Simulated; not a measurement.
# Yb2C2N6H6, a composed functional: a self-consistent calculation at fixed positions

Program: an electronic-structure code (development build), plane waves with its own PAW datasets. The cell is strained, with displaced atoms. It was generated, and needn't be a real material.

## Input

Lengths are in Å, energies in eV and positions fractional. Keys for the starting density, mixing and convergence are left out.

```yaml
crystal:
  lattice:
    - [2.642015, 4.536241, -0.004438]
    - [-2.652307, 4.542177, -0.004547]
    - [0.000139, -0.006579, 6.675057]
  atoms:
    - { symbol: Yb, position: [0.994516, 0.007578, 0.001364] }
    - { symbol: Yb, position: [0.002054, 0.000109, 0.501809] }
    - { symbol: C, position: [0.332364, 0.336246, 0.240355] }
    - { symbol: C, position: [0.669171, 0.665826, 0.751145] }
    - { symbol: "N", position: [0.317144, 0.087295, 0.247483] }
    - { symbol: "N", position: [0.926897, 0.390104, 0.751053] }
    - { symbol: "N", position: [0.600907, 0.32111, 0.250263] }
    - { symbol: "N", position: [0.67833, 0.925179, 0.753443] }
    - { symbol: "N", position: [0.085219, 0.590867, 0.254144] }
    - { symbol: "N", position: [0.401463, 0.675775, 0.746981] }
    - { symbol: H, position: [0.526039, 0.900715, 0.254266] }
    - { symbol: H, position: [0.09383, 0.438693, 0.746814] }
    - { symbol: H, position: [0.570171, 0.524192, 0.242637] }
    - { symbol: H, position: [0.469402, 0.092988, 0.752954] }
    - { symbol: H, position: [0.912428, 0.56248, 0.246729] }
    - { symbol: H, position: [0.437513, 0.480762, 0.749519] }
kpoints:
  mp_grid: { grid: [4, 4, 3], shift: [0.5, 0.0, 0.5] }
magnetization:
  spin_polarized: false
scf:
  occupations: { method: cold, width: 0.0129 }
  lower_state_search: "off"
hamiltonian:
  pseudopotentials: { kind: paw }
  xc: { exchange: { slater: 0.72, rpw86: 0.28 }, correlation: pbe }
basis:
  ecutwfc: 420
```

## Result

- Free energy: -29998.6631 eV per cell, -1874.9164 eV per atom (its zero depends on the PAW datasets)
- Energy extrapolated to zero smearing: -29998.6631 eV per cell
- Valence electrons: 92
- k-points at the start of the run: 24
- Spin: not polarised

Electrons near each atom are the smooth valence density's integral over a sphere (radii in Å: Yb 1.40, C 1.06, N 1.02, H 0.66). The spheres may overlap, only waves up to 11 Å⁻¹ are summed, and the values aren't ionic charges.

| Atom | Electrons |
|---|---|
| Yb 1 | 22.09 |
| Yb 2 | 22.09 |
| C 3 | 5.23 |
| C 4 | 4.91 |
| N 5 | 5.34 |
| N 6 | 5.27 |
| N 7 | 5.36 |
| N 8 | 5.32 |
| N 9 | 5.43 |
| N 10 | 5.39 |
| H 11 | 0.89 |
| H 12 | 0.94 |
| H 13 | 0.99 |
| H 14 | 0.96 |
| H 15 | 1.01 |
| H 16 | 1.10 |

Long-wave Fourier components of the smooth valence density, as its integral over the cell times exp(-iG·r), in electrons:

| h k l | d, Å | Re | Im |
|---|---|---|---|
| 0 0 1 | 6.675 | 0.25 | 0.06 |
| 0 1 0 | 4.578 | 32.1 | -1.64 |
| 1 0 0 | 4.569 | 32.4 | 0.13 |
| 1 1 0 | 4.539 | 32.3 | -0.44 |
| 0 1 -1 | 3.777 | 9.59 | -1.57 |
| 0 1 1 | 3.773 | -9.36 | -0.66 |
| 1 0 -1 | 3.772 | 9.26 | 0.87 |
| 1 0 1 | 3.769 | -9.62 | 0.95 |
| 1 1 -1 | 3.757 | -9.57 | -0.26 |
| 1 1 1 | 3.750 | 9.11 | 0.35 |
| 0 0 2 | 3.337 | 4.45 | -0.83 |
| 0 1 -2 | 2.698 | 36.3 | 0.22 |
| 1 0 -2 | 2.696 | 36.2 | 0.85 |
| 0 1 2 | 2.696 | 35.7 | -0.75 |

This state isn't known to be the ground state.
